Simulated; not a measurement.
# C2Cl4, r2SCAN: a self-consistent calculation at fixed positions

Program: an electronic-structure code (development build), plane waves with its own PAW datasets. The system is an isolated atom, molecule or cluster in a periodic box.

## Input

Lengths are in Å, energies in eV and positions fractional. Keys for the starting density, mixing and convergence are left out.

```yaml
crystal:
  lattice:
    - [14.422975, 0.0, 0.0]
    - [0.0, 11.339279, 0.0]
    - [0.0, 0.0, 14.32464]
  atoms:
    - { symbol: C, position: [0.535748053, 0.520772518, 0.467873452] }
    - { symbol: C, position: [0.47250565, 0.481267599, 0.530925422] }
    - { symbol: Cl, position: [0.64922094, 0.53758556, 0.501585362] }
    - { symbol: Cl, position: [0.499325056, 0.553827213, 0.353187066] }
    - { symbol: Cl, position: [0.35077906, 0.460756516, 0.501745069] }
    - { symbol: Cl, position: [0.504543751, 0.446172787, 0.646812934] }
kpoints:
  mp_grid: { grid: [1, 1, 1], shift: [0.0, 0.0, 0.0] }
magnetization:
  spin_polarized: false
scf:
  occupations: { method: fermi_dirac }
  lower_state_search: "off"
hamiltonian:
  pseudopotentials: { kind: paw }
  xc: r2scan
basis:
  ecutwfc: 500
```

## Result

- Free energy: -4837.4834 eV per cell, -806.2472 eV per atom (its zero depends on the PAW datasets)
- Energy extrapolated to zero smearing: -4837.4834 eV per cell
- Valence electrons: 36
- k-points at the start of the run: 1
- Spin: not polarised

Electrons near each atom are the smooth valence density's integral over a sphere (radii in Å: C 1.06, Cl 1.28). The spheres may overlap, only waves up to 11 Å⁻¹ are summed, and the values aren't ionic charges.

| Atom | Electrons |
|---|---|
| C 1 | 4.39 |
| C 2 | 4.26 |
| Cl 3 | 6.38 |
| Cl 4 | 6.32 |
| Cl 5 | 6.26 |
| Cl 6 | 6.31 |

Long-wave Fourier components of the smooth valence density, as its integral over the cell times exp(-iG·r), in electrons:

| h k l | d, Å | Re | Im |
|---|---|---|---|
| 1 0 0 | 14.423 | -29.2 | 0.33 |
| 0 0 1 | 14.325 | -29.4 | 0.11 |
| 0 1 0 | 11.339 | -33.0 | -0.03 |
| 1 0 1 | 10.164 | 23.1 | -0.32 |
| 1 0 -1 | 10.164 | 22.8 | -0.20 |
| 1 1 0 | 8.914 | 24.2 | -0.32 |
| 1 -1 0 | 8.914 | 29.4 | -0.33 |
| 0 1 1 | 8.891 | 30.6 | -0.08 |
| 0 1 -1 | 8.891 | 23.5 | 0.13 |
| 1 1 1 | 7.568 | -22.3 | 0.33 |
| 1 1 -1 | 7.568 | -15.0 | 0.17 |
| 1 -1 1 | 7.568 | -20.4 | 0.29 |
| 1 -1 -1 | 7.568 | -27.0 | 0.22 |
| 2 0 0 | 7.212 | 15.2 | -0.61 |

This state isn't known to be the ground state.
